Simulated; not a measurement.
# Bi4Pd2CdN2Cl2, PBE: a self-consistent calculation at fixed positions

Program: an electronic-structure code (development build), plane waves with its own PAW datasets. The cell is a stack of two films. It was generated, and needn't be a real material.

## Input

Lengths are in Å, energies in eV and positions fractional. Keys for the starting density, mixing and convergence are left out.

```yaml
crystal:
  lattice:
    - [5.776926, -0.019302, 0.079191]
    - [-0.684321, 8.043963, 0.069776]
    - [0.097244, 0.069711, 7.188847]
  atoms:
    - { symbol: Bi, position: [0.840273, 0.138864, 0.216891] }
    - { symbol: Bi, position: [0.476563, 0.783428, 0.249501] }
    - { symbol: Bi, position: [0.387704, 0.389857, 0.332438] }
    - { symbol: Bi, position: [0.938048, 0.531831, 0.121492] }
    - { symbol: Pd, position: [0.358036, 0.072069, 0.316925] }
    - { symbol: Pd, position: [0.966442, 0.858781, 0.148137] }
    - { symbol: Cd, position: [0.625284, 0.501058, 0.58452] }
    - { symbol: "N", position: [0.391836, 0.012477, 0.893863] }
    - { symbol: "N", position: [0.877025, 0.671336, 0.693867] }
    - { symbol: Cl, position: [0.850015, 0.195782, 0.694416] }
    - { symbol: Cl, position: [0.405166, 0.495086, 0.882126] }
kpoints:
  mp_grid: { grid: [3, 3, 3], shift: [0.5, 0.0, 0.0] }
magnetization:
  spin_polarized: false
scf:
  occupations: { method: gaussian, width: 0.013 }
  lower_state_search: "off"
hamiltonian:
  pseudopotentials: { kind: paw }
  xc: pbe
basis:
  ecutwfc: 420
```

## Result

- Free energy: -74700.2850 eV per cell, -6790.9350 eV per atom (its zero depends on the PAW datasets)
- Energy extrapolated to zero smearing: -74700.2841 eV per cell
- Valence electrons: 140
- k-points at the start of the run: 14
- Spin: not polarised

Electrons near each atom are the smooth valence density's integral over a sphere (radii in Å: Bi 1.40, Pd 1.40, Cd 1.40, N 1.02, Cl 1.28). The spheres may overlap, only waves up to 11 Å⁻¹ are summed, and the values aren't ionic charges.

| Atom | Electrons |
|---|---|
| Bi 1 | 12.75 |
| Bi 2 | 12.76 |
| Bi 3 | 12.96 |
| Bi 4 | 12.67 |
| Pd 5 | 17.29 |
| Pd 6 | 17.27 |
| Cd 7 | 19.01 |
| N 8 | 4.07 |
| N 9 | 4.28 |
| Cl 10 | 6.04 |
| Cl 11 | 6.16 |

Long-wave Fourier components of the smooth valence density, as its integral over the cell times exp(-iG·r), in electrons:

| h k l | d, Å | Re | Im |
|---|---|---|---|
| 0 1 0 | 8.040 | -6.66 | 0.37 |
| 0 0 1 | 7.186 | -2.51 | -47.6 |
| 1 0 0 | 5.753 | -12.1 | 10.4 |
| 0 1 1 | 5.411 | 15.1 | -11.0 |
| 0 1 -1 | 5.306 | 9.29 | 38.0 |
| 1 -1 0 | 4.888 | 14.6 | -20.5 |
| 1 0 1 | 4.555 | 14.1 | -4.66 |
| 1 1 0 | 4.494 | 7.90 | -4.97 |
| 1 0 -1 | 4.429 | 39.4 | 0.78 |
| 1 -1 1 | 4.065 | -11.2 | 10.2 |
| 0 2 0 | 4.020 | 24.3 | -3.89 |
| 1 -1 -1 | 4.018 | -13.2 | 4.86 |
| 1 1 1 | 3.869 | 1.85 | 22.9 |
| 1 1 -1 | 3.754 | -14.5 | 4.13 |

This state isn't known to be the ground state.
